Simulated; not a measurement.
# O9Sm6, r2SCAN: a self-consistent calculation at fixed positions

Program: an electronic-structure code (development build), plane waves with its own PAW datasets. The cell matches entry 1530724 of the Crystallography Open Database, at 1.037 times its volume per atom.

## Input

Lengths are in Å, energies in eV and positions fractional. Keys for the starting density, mixing and convergence are left out.

```yaml
crystal:
  lattice:
    - [0.0, 3.671124, 0.0]
    - [7.184515, -1.835562, 0.0]
    - [1.554264, 0.0, -8.827306]
  atoms:
    - { symbol: O, position: [0.1289, 0.2578, 0.7136] }
    - { symbol: O, position: [0.8711, 0.7422, 0.2864] }
    - { symbol: O, position: [0.5, 0.0, 0.0] }
    - { symbol: Sm, position: [0.96627, 0.93254, 0.81206] }
    - { symbol: Sm, position: [0.03373, 0.06746, 0.18794] }
    - { symbol: O, position: [0.825, 0.65, 0.9735] }
    - { symbol: O, position: [0.175, 0.35, 0.0265] }
    - { symbol: Sm, position: [0.63463, 0.26926, 0.50997] }
    - { symbol: Sm, position: [0.36537, 0.73074, 0.49003] }
    - { symbol: O, position: [0.7984, 0.5968, 0.6262] }
    - { symbol: O, position: [0.2016, 0.4032, 0.3738] }
    - { symbol: Sm, position: [0.68996, 0.37992, 0.86218] }
    - { symbol: Sm, position: [0.31004, 0.62008, 0.13782] }
    - { symbol: O, position: [0.4741, 0.9482, 0.6562] }
    - { symbol: O, position: [0.5259, 0.0518, 0.3438] }
kpoints:
  mp_grid: { grid: [5, 3, 2], shift: [0.5, 0.5, 0.5] }
magnetization:
  spin_polarized: false
scf:
  occupations: { method: fermi_dirac }
  lower_state_search: standard
hamiltonian:
  pseudopotentials: { kind: paw }
  xc: r2scan
basis:
  ecutwfc: 500
```

## Result

- Free energy: -54664.6416 eV per cell, -3644.3094 eV per atom (its zero depends on the PAW datasets)
- Energy extrapolated to zero smearing: -54663.9368 eV per cell
- Valence electrons: 150
- k-points at the start of the run: 15
- Spin: not polarised

Electrons near each atom are the smooth valence density's integral over a sphere (radii in Å: O 0.95, Sm 1.40). The spheres may overlap, only waves up to 11 Å⁻¹ are summed, and the values aren't ionic charges.

| Atom | Electrons |
|---|---|
| O 1 | 5.66 |
| O 2 | 5.66 |
| O 3 | 5.61 |
| Sm 4 | 13.70 |
| Sm 5 | 13.70 |
| O 6 | 5.73 |
| O 7 | 5.73 |
| Sm 8 | 13.65 |
| Sm 9 | 13.65 |
| O 10 | 5.67 |
| O 11 | 5.67 |
| Sm 12 | 13.66 |
| Sm 13 | 13.66 |
| O 14 | 5.72 |
| O 15 | 5.72 |

Long-wave Fourier components of the smooth valence density, as its integral over the cell times exp(-iG·r), in electrons:

| h k l | d, Å | Re | Im |
|---|---|---|---|
| 0 0 1 | 8.827 | 0.88 | 0.00 |
| 0 1 0 | 7.076 | 1.61 | 0.00 |
| 0 1 1 | 6.057 | 7.01 | 0.00 |
| 0 1 -1 | 5.106 | -7.23 | 0.00 |
| 0 0 2 | 4.414 | 4.39 | 0.00 |
| 0 1 2 | 4.076 | -10.7 | 0.00 |
| 1 0 0 | 3.554 | -1.50 | 0.00 |
| 1 -1 0 | 3.554 | -1.52 | 0.00 |
| 0 2 0 | 3.538 | -1.55 | 0.00 |
| 0 2 1 | 3.500 | -4.55 | 0.00 |
| 0 1 -2 | 3.483 | -23.3 | 0.00 |
| 1 0 1 | 3.347 | -1.56 | 0.00 |
| 1 -1 -1 | 3.347 | -1.55 | 0.00 |
| 1 0 -1 | 3.248 | 33.7 | 0.00 |

This state isn't known to be the ground state.
